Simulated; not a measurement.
# Cl4Be2, PBE: a self-consistent calculation at fixed positions

Program: an electronic-structure code (development build), plane waves with its own PAW datasets. The cell is strained, with displaced atoms. It was generated, and needn't be a real material.

## Input

Lengths are in Å, energies in eV and positions fractional. Keys for the starting density, mixing and convergence are left out.

```yaml
crystal:
  lattice:
    - [-0.009506, 0.000225, 5.227976]
    - [5.312583, -0.015112, -0.009611]
    - [2.647023, 4.945933, -2.618582]
  atoms:
    - { symbol: Cl, position: [0.106592, 0.157461, 0.237578] }
    - { symbol: Cl, position: [0.896934, 0.873762, 0.770436] }
    - { symbol: Cl, position: [0.396217, 0.325785, 0.813215] }
    - { symbol: Cl, position: [0.592099, 0.670325, 0.216623] }
    - { symbol: Be, position: [0.236647, 0.990552, 0.022589] }
    - { symbol: Be, position: [0.739365, 0.015049, 0.031659] }
kpoints:
  mp_grid: { grid: [4, 4, 4], shift: [0.5, 0.0, 0.0] }
magnetization:
  spin_polarized: false
scf:
  occupations: { method: cold, width: 0.1484 }
  lower_state_search: "off"
hamiltonian:
  pseudopotentials: { kind: paw }
  xc: pbe
basis:
  ecutwfc: 420
```

## Result

- Free energy: -4511.2622 eV per cell, -751.8770 eV per atom (its zero depends on the PAW datasets)
- Energy extrapolated to zero smearing: -4511.2622 eV per cell
- Valence electrons: 32
- k-points at the start of the run: 32
- Spin: not polarised

Electrons near each atom are the smooth valence density's integral over a sphere (radii in Å: Cl 1.28, Be 1.31). The spheres may overlap, only waves up to 11 Å⁻¹ are summed, and the values aren't ionic charges.

| Atom | Electrons |
|---|---|
| Cl 1 | 6.22 |
| Cl 2 | 6.20 |
| Cl 3 | 6.30 |
| Cl 4 | 6.29 |
| Be 5 | 2.18 |
| Be 6 | 2.20 |

Long-wave Fourier components of the smooth valence density, as its integral over the cell times exp(-iG·r), in electrons:

| h k l | d, Å | Re | Im |
|---|---|---|---|
| 0 0 1 | 4.954 | 6.60 | -0.63 |
| 0 1 0 | 4.693 | 3.81 | -0.74 |
| 0 1 1 | 4.671 | 1.93 | -0.05 |
| 1 0 0 | 4.624 | -0.25 | -0.40 |
| 1 0 -1 | 4.623 | -1.07 | -1.03 |
| 1 -1 -1 | 3.733 | -2.79 | -0.36 |
| 1 1 0 | 3.720 | -0.82 | -0.10 |
| 1 -1 0 | 2.987 | 12.8 | 0.68 |
| 1 1 -1 | 2.980 | 13.1 | 0.32 |
| 1 -1 -2 | 2.975 | -13.8 | -2.47 |
| 1 1 1 | 2.969 | -13.5 | 1.23 |
| 0 1 -1 | 2.812 | -0.26 | -0.94 |
| 0 1 2 | 2.797 | 1.18 | -0.52 |
| 1 0 1 | 2.792 | -1.37 | 0.00 |

This state isn't known to be the ground state.
